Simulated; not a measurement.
# KCr2S2, Hartree-Fock: a self-consistent calculation at fixed positions

Program: an electronic-structure code (development build), plane waves with its own PAW datasets. The cell is a known structure type with other elements put in, at an estimated volume. It was generated, and needn't be a real material.

## Input

Lengths are in Å, energies in eV and positions fractional. Keys for the starting density, mixing and convergence are left out.

```yaml
crystal:
  lattice:
    - [-2.730064, 2.743584, 0.0]
    - [2.730064, 0.0, 6.587594]
    - [2.730064, 2.743584, 0.0]
  atoms:
    - { symbol: K, position: [0.5, 0.0, 0.5] }
    - { symbol: Cr, position: [0.25, 0.5, 0.25], spin: 3.0 }
    - { symbol: Cr, position: [0.75, 0.5, 0.75], spin: -3.0 }
    - { symbol: S, position: [0.1428, 0.2856, 0.8572] }
    - { symbol: S, position: [0.8572, 0.7144, 0.1428] }
kpoints:
  mp_grid: { grid: [5, 3, 5], shift: [0, 0, 0] }
magnetization:
  spin_polarized: true
scf:
  occupations: { method: fermi_dirac }
hamiltonian:
  pseudopotentials: { kind: paw }
  xc: hf
basis:
  ecutwfc: 420
```

## Result

- Free energy: -10001.5418 eV per cell, -2000.3084 eV per atom (its zero depends on the PAW datasets)
- Energy extrapolated to zero smearing: -10001.5418 eV per cell
- Valence electrons: 49
- k-points at the start of the run: 24
- Spin: collinear
- Total spin moment of the cell: about 1.0 μB

Electrons near each atom are the smooth valence density's integral over a sphere (radii in Å: K 1.40, Cr 1.40, S 1.32). The spheres may overlap, only waves up to 11 Å⁻¹ are summed, and the values aren't ionic charges. The spin moments are the program's own, from other spheres that don't overlap.

| Atom | Electrons | Spin moment, μB |
|---|---|---|
| K 1 | 7.83 | 0.01 |
| Cr 2 | 13.65 | 3.99 |
| Cr 3 | 13.26 | -3.44 |
| S 4 | 5.68 | -0.02 |
| S 5 | 5.68 | -0.02 |

Long-wave Fourier components of the smooth valence density, as its integral over the cell times exp(-iG·r), in electrons:

| h k l | d, Å | Re | Im |
|---|---|---|---|
| 0 1 0 | 6.588 | -19.9 | 0.00 |
| 0 0 1 | 3.713 | -1.29 | -0.28 |
| 0 1 1 | 3.713 | -1.29 | 0.28 |
| 1 0 0 | 3.713 | -1.29 | -0.28 |
| 1 -1 0 | 3.713 | -1.29 | 0.28 |
| 0 2 0 | 3.294 | 19.8 | 0.00 |
| 0 1 -1 | 2.904 | -9.56 | -0.22 |
| 0 2 1 | 2.904 | -9.56 | -0.22 |
| 1 1 0 | 2.904 | -9.56 | 0.22 |
| 1 -2 0 | 2.904 | -9.56 | -0.22 |
| 1 0 1 | 2.744 | -8.73 | 0.00 |
| 1 -1 -1 | 2.730 | -8.57 | 0.00 |
| 1 1 1 | 2.533 | 20.3 | 0.00 |
| 1 -1 1 | 2.533 | 20.3 | 0.00 |

This state isn't known to be the ground state. A hybrid can settle in a wrong state on a partly filled d or f shell, so these values are doubtful.
